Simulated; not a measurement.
# Na2Au2, a composed functional: a self-consistent calculation at fixed positions

Program: an electronic-structure code (development build), plane waves with its own PAW datasets. The cell is a known structure type with other elements put in, then strained and with its atoms displaced. It was generated, and needn't be a real material.

## Input

Lengths are in Å, energies in eV and positions fractional. Keys for the starting density, mixing and convergence are left out.

```yaml
crystal:
  lattice:
    - [3.558567, -0.000397, -0.002879]
    - [1.779871, -5.256963, -0.001509]
    - [0.003612, -5.9e-05, -4.462395]
  atoms:
    - { symbol: Na, position: [0.174075, 0.715097, 0.758139] }
    - { symbol: Na, position: [0.811104, 0.319723, 0.358121] }
    - { symbol: Au, position: [0.364738, 0.150216, 0.752874] }
    - { symbol: Au, position: [0.52332, 0.897586, 0.24323] }
kpoints:
  mp_grid: { grid: [5, 4, 4], shift: [0.5, 0.5, 0.0] }
magnetization:
  spin_polarized: false
scf:
  occupations: { method: methfessel_paxton, width: 0.0141 }
  lower_state_search: "off"
hamiltonian:
  pseudopotentials: { kind: paw }
  xc: { exchange: { rpw86: 0.87, pbe: 0.13 }, correlation: pbe }
basis:
  ecutwfc: 420
```

## Result

- Free energy: -29426.2145 eV per cell, -7356.5536 eV per atom (its zero depends on the PAW datasets)
- Energy extrapolated to zero smearing: -29426.2145 eV per cell
- Valence electrons: 56
- k-points at the start of the run: 40
- Spin: not polarised

Electrons near each atom are the smooth valence density's integral over a sphere (radii in Å: Na 1.40, Au 1.40). The spheres may overlap, only waves up to 11 Å⁻¹ are summed, and the values aren't ionic charges.

| Atom | Electrons |
|---|---|
| Na 1 | 8.43 |
| Na 2 | 8.49 |
| Au 3 | 17.96 |
| Au 4 | 17.93 |

Long-wave Fourier components of the smooth valence density, as its integral over the cell times exp(-iG·r), in electrons:

| h k l | d, Å | Re | Im |
|---|---|---|---|
| 0 1 0 | 5.257 | 17.3 | -2.83 |
| 0 0 1 | 4.462 | -3.48 | 1.70 |
| 0 1 1 | 3.402 | 8.96 | 2.50 |
| 0 1 -1 | 3.402 | -4.29 | 6.48 |
| 1 1 0 | 3.371 | -14.0 | -5.57 |
| 1 0 0 | 3.370 | -15.4 | -7.53 |
| 1 1 1 | 2.692 | -16.7 | 3.19 |
| 1 0 1 | 2.692 | 17.8 | 0.49 |
| 1 1 -1 | 2.688 | 10.7 | 2.66 |
| 1 0 -1 | 2.688 | -21.5 | -8.56 |
| 0 2 0 | 2.628 | -10.1 | 2.29 |
| 1 2 0 | 2.497 | -19.6 | 1.39 |
| 1 -1 0 | 2.497 | -16.7 | -4.44 |
| 0 2 1 | 2.265 | 24.3 | -10.1 |

This state isn't known to be the ground state.
